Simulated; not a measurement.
# SbAu2Eu2, PBE: a self-consistent calculation at fixed positions

Program: an electronic-structure code (development build), plane waves with its own PAW datasets. The cell is a crystal's, with a point defect. It was generated, and needn't be a real material.

## Input

Lengths are in Å, energies in eV and positions fractional. Keys for the starting density, mixing and convergence are left out.

```yaml
crystal:
  lattice:
    - [2.331661, 4.085121, 0.038959]
    - [-2.207313, 4.013328, 0.110363]
    - [-0.129778, 0.156691, 8.204584]
  atoms:
    - { symbol: Sb, position: [0.604101, 0.641592, 0.76971] }
    - { symbol: Au, position: [0.309261, 0.286872, 0.748942] }
    - { symbol: Au, position: [0.722989, 0.555941, 0.285506] }
    - { symbol: Eu, position: [0.975566, 0.026583, 0.965568] }
    - { symbol: Eu, position: [0.94558, 0.018718, 0.492014] }
kpoints:
  mp_grid: { grid: [5, 5, 3], shift: [0.5, 0.0, 0.0] }
magnetization:
  spin_polarized: false
scf:
  occupations: { method: fermi_dirac }
  lower_state_search: "off"
hamiltonian:
  pseudopotentials: { kind: paw }
  xc: pbe
basis:
  ecutwfc: 420
```

## Result

- Free energy: -50304.7797 eV per cell, -10060.9559 eV per atom (its zero depends on the PAW datasets)
- Energy extrapolated to zero smearing: -50303.8777 eV per cell
- Valence electrons: 87
- k-points at the start of the run: 38
- Spin: not polarised

Electrons near each atom are the smooth valence density's integral over a sphere (radii in Å: Sb 1.40, Au 1.40, Eu 1.40). The spheres may overlap, only waves up to 11 Å⁻¹ are summed, and the values aren't ionic charges.

| Atom | Electrons |
|---|---|
| Sb 1 | 13.40 |
| Au 2 | 18.04 |
| Au 3 | 17.79 |
| Eu 4 | 14.80 |
| Eu 5 | 14.75 |

Long-wave Fourier components of the smooth valence density, as its integral over the cell times exp(-iG·r), in electrons:

| h k l | d, Å | Re | Im |
|---|---|---|---|
| 0 0 1 | 8.197 | -2.69 | 16.6 |
| 0 0 2 | 4.098 | -15.4 | 15.2 |
| 1 1 0 | 4.045 | 9.45 | -14.5 |
| 1 0 0 | 4.012 | 6.66 | 13.2 |
| 0 1 0 | 3.903 | -0.27 | -4.02 |
| 1 1 1 | 3.684 | -9.71 | -7.60 |
| 1 0 -1 | 3.617 | -19.4 | 4.64 |
| 1 0 1 | 3.590 | 18.9 | -13.0 |
| 0 1 1 | 3.589 | 11.7 | 4.31 |
| 1 1 -1 | 3.574 | 10.9 | 5.47 |
| 0 1 -1 | 3.462 | -8.12 | -5.16 |
| 1 1 2 | 2.936 | 35.9 | 18.3 |
| 0 1 2 | 2.894 | 32.3 | -2.54 |
| 1 0 -2 | 2.881 | 36.6 | -2.46 |

This state isn't known to be the ground state.
